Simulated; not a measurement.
# GeI2Zr2, a composed functional: a self-consistent calculation at fixed positions

Program: an electronic-structure code (development build), plane waves with its own PAW datasets. The cell is a known structure type with other elements put in, at an estimated volume, with no exact symmetry. It was generated, and needn't be a real material.

## Input

Lengths are in Å, energies in eV and positions fractional. Keys for the starting density, mixing and convergence are left out.

```yaml
crystal:
  lattice:
    - [3.84136044, -0.07335577, 0.03301363]
    - [-1.9842077, 3.58934935, -0.04724131]
    - [0.08060956, -0.08665505, 10.08212516]
  atoms:
    - { symbol: Ge, position: [0.97806, 0.997905, 0.500034] }
    - { symbol: I, position: [0.295163, 0.659252, 0.85878] }
    - { symbol: I, position: [0.686259, 0.318456, 0.163105] }
    - { symbol: Zr, position: [0.345169, 0.665312, 0.34532] }
    - { symbol: Zr, position: [0.635099, 0.315925, 0.664744] }
kpoints:
  mp_grid: { grid: [5, 5, 2], shift: [0.0, 0.0, 0.0] }
magnetization:
  spin_polarized: false
scf:
  occupations: { method: gaussian, width: 0.0127 }
  lower_state_search: "off"
hamiltonian:
  pseudopotentials: { kind: paw }
  xc: { exchange: { rpw86: 0.26, rpbe: 0.74 }, correlation: lyp }
basis:
  ecutwfc: 420
```

## Result

- Free energy: -27763.9700 eV per cell, -5552.7940 eV per atom (its zero depends on the PAW datasets)
- Energy extrapolated to zero smearing: -27763.9698 eV per cell
- Valence electrons: 72
- k-points at the start of the run: 26
- Spin: not polarised

Electrons near each atom are the smooth valence density's integral over a sphere (radii in Å: Ge 1.40, I 1.40, Zr 1.40). The spheres may overlap, only waves up to 11 Å⁻¹ are summed, and the values aren't ionic charges.

| Atom | Electrons |
|---|---|
| Ge 1 | 13.21 |
| I 2 | 15.20 |
| I 3 | 15.22 |
| Zr 4 | 10.00 |
| Zr 5 | 9.90 |

Long-wave Fourier components of the smooth valence density, as its integral over the cell times exp(-iG·r), in electrons:

| h k l | d, Å | Re | Im |
|---|---|---|---|
| 0 0 1 | 10.080 | -6.93 | -0.89 |
| 0 0 2 | 5.040 | -4.51 | 1.76 |
| 0 1 0 | 3.550 | -6.73 | -0.99 |
| 1 -1 0 | 3.430 | -10.3 | 1.48 |
| 0 1 -1 | 3.366 | -7.42 | 0.58 |
| 0 0 3 | 3.360 | -18.2 | 3.15 |
| 0 1 1 | 3.331 | -19.1 | 0.20 |
| 1 0 0 | 3.326 | -5.19 | 0.48 |
| 1 -1 1 | 3.270 | -18.9 | 0.10 |
| 1 -1 -1 | 3.225 | -12.0 | -1.25 |
| 1 0 1 | 3.164 | -1.91 | -1.61 |
| 1 0 -1 | 3.153 | -17.8 | -2.81 |
| 0 1 -2 | 2.926 | 40.1 | 5.56 |
| 0 1 2 | 2.880 | -10.4 | 1.01 |

This state isn't known to be the ground state.
